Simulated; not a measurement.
# Rh2LaGe2, HSE06: a self-consistent calculation at fixed positions

Program: an electronic-structure code (development build), plane waves with its own PAW datasets. The cell is a known structure type with other elements put in, at an estimated volume. It was generated, and needn't be a real material.

## Input

Lengths are in Å, energies in eV and positions fractional. Keys for the starting density, mixing and convergence are left out.

```yaml
crystal:
  lattice:
    - [0.0, 4.212202, 0.0]
    - [4.212202, 0.0, 0.0]
    - [2.106101, 2.106101, -5.261423]
  atoms:
    - { symbol: Rh, position: [0.75, 0.25, 0.5] }
    - { symbol: Rh, position: [0.25, 0.75, 0.5] }
    - { symbol: La, position: [0.0, 0.0, 0.0] }
    - { symbol: Ge, position: [0.375, 0.375, 0.25] }
    - { symbol: Ge, position: [0.625, 0.625, 0.75] }
kpoints:
  mp_grid: { grid: [3, 3, 2], shift: [0, 0, 0] }
magnetization:
  spin_polarized: false
scf:
  occupations: { method: fermi_dirac }
hamiltonian:
  pseudopotentials: { kind: paw }
  xc: hse06
basis:
  ecutwfc: 420
```

## Result

The hybrid ran on the mesh above. Its free energy and density were then corrected to a 5×5×4 mesh, by adding the change that a PBE run showed between the two meshes.

- Free energy: -27661.0979 eV per cell, -5532.2196 eV per atom (its zero depends on the PAW datasets)
- Valence electrons: 73
- k-points at the start of the run: 8
- Spin: not polarised

Electrons near each atom are the smooth valence density's integral over a sphere (radii in Å: Rh 1.40, La 1.40, Ge 1.40). The spheres may overlap, only waves up to 11 Å⁻¹ are summed, and the values aren't ionic charges.

| Atom | Electrons |
|---|---|
| Rh 1 | 16.46 |
| Rh 2 | 16.46 |
| La 3 | 8.13 |
| Ge 4 | 13.29 |
| Ge 5 | 13.29 |

Long-wave Fourier components of the smooth valence density, as its integral over the cell times exp(-iG·r), in electrons:

| h k l | d, Å | Re | Im |
|---|---|---|---|
| 0 0 1 | 5.261 | -21.5 | 0.00 |
| 0 1 0 | 3.910 | -9.79 | 0.00 |
| 0 1 1 | 3.910 | -9.79 | 0.00 |
| 1 0 0 | 3.910 | -9.79 | 0.00 |
| 1 0 1 | 3.910 | -9.79 | 0.00 |
| 1 1 1 | 2.978 | 1.70 | 0.00 |
| 1 -1 0 | 2.978 | 1.71 | 0.00 |
| 0 1 2 | 2.695 | 16.0 | 0.00 |
| 0 1 -1 | 2.695 | 16.0 | 0.00 |
| 1 0 2 | 2.695 | 16.0 | 0.00 |
| 1 0 -1 | 2.695 | 16.0 | 0.00 |
| 0 0 2 | 2.631 | 3.90 | 0.00 |
| 1 1 0 | 2.592 | 21.6 | 0.00 |
| 1 1 2 | 2.592 | 21.6 | 0.00 |

This state isn't known to be the ground state.
